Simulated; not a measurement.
# SLi, r2SCAN: a self-consistent calculation at fixed positions

Program: an electronic-structure code (development build), plane waves with its own PAW datasets. The system is an isolated atom, molecule or cluster in a periodic box.

## Input

Lengths are in Å, energies in eV and positions fractional. Keys for the starting density, mixing and convergence are left out.

```yaml
crystal:
  lattice:
    - [12.371842, 0.0, 0.0]
    - [0.0, 10.249385, 0.0]
    - [0.0, 0.0, 12.98496]
  atoms:
    - { symbol: S, position: [0.037044, 0.885028, 0.644943] }
    - { symbol: Li, position: [0.086092, 0.043914, 0.755404] }
kpoints:
  mp_grid: { grid: [1, 1, 1], shift: [0.0, 0.0, 0.0] }
magnetization:
  spin_polarized: false
scf:
  occupations: { method: fermi_dirac, width: 0.1096 }
  lower_state_search: "off"
hamiltonian:
  pseudopotentials: { kind: paw }
  xc: r2scan
basis:
  ecutwfc: 500
```

## Result

- Free energy: -1109.3413 eV per cell, -554.6706 eV per atom (its zero depends on the PAW datasets)
- Energy extrapolated to zero smearing: -1109.2142 eV per cell
- Valence electrons: 9
- k-points at the start of the run: 1
- Spin: not polarised

Electrons near each atom are the smooth valence density's integral over a sphere (radii in Å: S 1.32, Li 1.40). The spheres may overlap, only waves up to 11 Å⁻¹ are summed, and the values aren't ionic charges.

| Atom | Electrons |
|---|---|
| S 1 | 5.01 |
| Li 2 | 2.48 |

Long-wave Fourier components of the smooth valence density, as its integral over the cell times exp(-iG·r), in electrons:

| h k l | d, Å | Re | Im |
|---|---|---|---|
| 0 0 1 | 12.985 | -3.81 | 7.30 |
| 1 0 0 | 12.372 | 8.08 | -2.62 |
| 0 1 0 | 10.249 | 6.83 | 3.46 |
| 1 0 1 | 8.957 | -1.25 | 7.37 |
| 1 0 -1 | 8.957 | -5.74 | -5.70 |
| 0 1 1 | 8.045 | -5.11 | 3.35 |
| 0 1 -1 | 8.045 | -0.16 | -7.95 |
| 1 1 0 | 7.893 | 6.71 | 1.09 |
| 1 -1 0 | 7.893 | 5.49 | -5.32 |
| 1 1 1 | 6.745 | -3.37 | 3.90 |
| 1 1 -1 | 6.745 | -2.46 | -6.97 |
| 1 -1 1 | 6.745 | 2.24 | 7.32 |
| 1 -1 -1 | 6.745 | -6.05 | -1.94 |
| 0 0 2 | 6.492 | -3.59 | -5.13 |

This state isn't known to be the ground state.
